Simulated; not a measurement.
# F6Cs2Co, r2SCAN: a self-consistent calculation at fixed positions

Program: an electronic-structure code (development build), plane waves with its own PAW datasets. The cell is a known structure type with other elements put in, at an estimated volume. It was generated, and needn't be a real material.

## Input

Lengths are in Å, energies in eV and positions fractional. Keys for the starting density, mixing and convergence are left out.

```yaml
crystal:
  lattice:
    - [-3.166252, 3.166252, 4.474709]
    - [3.166252, -3.166252, 4.474709]
    - [3.166252, 3.166252, -4.474709]
  atoms:
    - { symbol: F, position: [0.199, 0.199, 0.0] }
    - { symbol: F, position: [0.801, 0.801, 0.0] }
    - { symbol: F, position: [0.197, 0.197, 0.394] }
    - { symbol: F, position: [0.197, 0.803, 0.0] }
    - { symbol: F, position: [0.803, 0.803, 0.606] }
    - { symbol: F, position: [0.803, 0.197, 0.0] }
    - { symbol: Cs, position: [0.75, 0.25, 0.5] }
    - { symbol: Cs, position: [0.25, 0.75, 0.5] }
    - { symbol: Co, position: [0.0, 0.0, 0.0] }
kpoints:
  mp_grid: { grid: [4, 4, 4], shift: [0.0, 0.0, 0.0] }
magnetization:
  spin_polarized: false
scf:
  occupations: { method: fermi_dirac }
  lower_state_search: "off"
hamiltonian:
  pseudopotentials: { kind: paw }
  xc: r2scan
basis:
  ecutwfc: 500
```

## Result

- Free energy: -21367.4238 eV per cell, -2374.1582 eV per atom (its zero depends on the PAW datasets)
- Energy extrapolated to zero smearing: -21367.2911 eV per cell
- Valence electrons: 77
- k-points at the start of the run: 13
- Spin: not polarised

Electrons near each atom are the smooth valence density's integral over a sphere (radii in Å: F 0.96, Cs 1.40, Co 1.39). The spheres may overlap, only waves up to 11 Å⁻¹ are summed, and the values aren't ionic charges.

| Atom | Electrons |
|---|---|
| F 1 | 6.72 |
| F 2 | 6.72 |
| F 3 | 6.73 |
| F 4 | 6.73 |
| F 5 | 6.73 |
| F 6 | 6.73 |
| Cs 7 | 6.65 |
| Cs 8 | 6.65 |
| Co 9 | 19.19 |

Long-wave Fourier components of the smooth valence density, as the integral over the cell of the density times exp(-iG·r), in electrons:

| h k l | d, Å | Re | Im |
|---|---|---|---|
| 0 1 0 | 5.169 | 27.4 | 0.00 |
| 0 1 -1 | 5.169 | 27.4 | 0.00 |
| 1 0 0 | 5.169 | 27.4 | 0.00 |
| 1 0 -1 | 5.169 | 27.4 | 0.00 |
| 0 0 1 | 4.478 | 19.1 | 0.00 |
| 1 -1 0 | 4.478 | 19.1 | 0.00 |
| 1 1 -1 | 4.475 | 18.9 | 0.00 |
| 1 -1 1 | 3.166 | 12.7 | 0.00 |
| 1 -1 -1 | 3.166 | 12.7 | 0.00 |
| 0 2 -1 | 3.165 | 12.5 | 0.00 |
| 1 1 0 | 3.165 | 12.5 | 0.00 |
| 1 1 -2 | 3.165 | 12.5 | 0.00 |
| 2 0 -1 | 3.165 | 12.5 | 0.00 |
| 0 1 1 | 2.700 | 9.50 | 0.00 |

This state isn't known to be the ground state. Spin polarisation was switched off, and a magnetic state may lie much lower.
